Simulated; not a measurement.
# Si2Tl2Nd, PBE: a self-consistent calculation at fixed positions

Program: an electronic-structure code (development build), plane waves with its own PAW datasets. The cell is a known structure type with other elements put in, then strained and with its atoms displaced. It was generated, and needn't be a real material.

## Input

Lengths are in Å, energies in eV and positions fractional. Keys for the starting density, mixing and convergence are left out.

```yaml
crystal:
  lattice:
    - [0.057518, 4.444492, 0.009501]
    - [4.446199, 0.057518, -0.023138]
    - [2.28122, 2.238949, -5.700929]
  atoms:
    - { symbol: Si, position: [0.472276, 0.372249, 0.217931] }
    - { symbol: Si, position: [0.528939, 0.636469, 0.748628] }
    - { symbol: Tl, position: [0.795045, 0.191436, 0.517725] }
    - { symbol: Tl, position: [0.228553, 0.633398, 0.543553] }
    - { symbol: Nd, position: [0.935935, 0.047151, 0.996074] }
kpoints:
  mp_grid: { grid: [4, 4, 3], shift: [0.5, 0.0, 0.5] }
magnetization:
  spin_polarized: false
scf:
  occupations: { method: fermi_dirac }
  lower_state_search: "off"
hamiltonian:
  pseudopotentials: { kind: paw }
  xc: pbe
basis:
  ecutwfc: 420
```

## Result

- Free energy: -31486.3046 eV per cell, -6297.2609 eV per atom (its zero depends on the PAW datasets)
- Energy extrapolated to zero smearing: -31485.9879 eV per cell
- Valence electrons: 48
- k-points at the start of the run: 24
- Spin: not polarised

Electrons near each atom are the smooth valence density's integral over a sphere (radii in Å: Si 1.40, Tl 1.40, Nd 1.40). The spheres may overlap, only waves up to 11 Å⁻¹ are summed, and the values aren't ionic charges.

| Atom | Electrons |
|---|---|
| Si 1 | 3.23 |
| Si 2 | 3.66 |
| Tl 3 | 11.58 |
| Tl 4 | 11.71 |
| Nd 5 | 11.57 |

Long-wave Fourier components of the smooth valence density, as its integral over the cell times exp(-iG·r), in electrons:

| h k l | d, Å | Re | Im |
|---|---|---|---|
| 0 0 1 | 5.694 | -9.32 | 4.39 |
| 0 1 1 | 4.155 | 7.06 | -2.08 |
| 1 0 0 | 4.146 | 7.93 | 3.34 |
| 1 0 1 | 4.133 | 4.83 | 4.30 |
| 0 1 0 | 4.126 | 2.98 | -4.35 |
| 1 1 1 | 3.184 | -4.24 | -2.81 |
| 1 -1 0 | 3.103 | -4.67 | 12.9 |
| 0 1 2 | 2.902 | 6.78 | -1.38 |
| 1 0 -1 | 2.893 | 2.15 | 1.81 |
| 1 0 2 | 2.880 | 7.92 | 2.88 |
| 0 1 -1 | 2.872 | 9.58 | 0.18 |
| 0 0 2 | 2.847 | 16.2 | -4.94 |
| 1 1 2 | 2.784 | 17.5 | 1.94 |
| 1 1 0 | 2.774 | 17.1 | 5.86 |

This state isn't known to be the ground state.
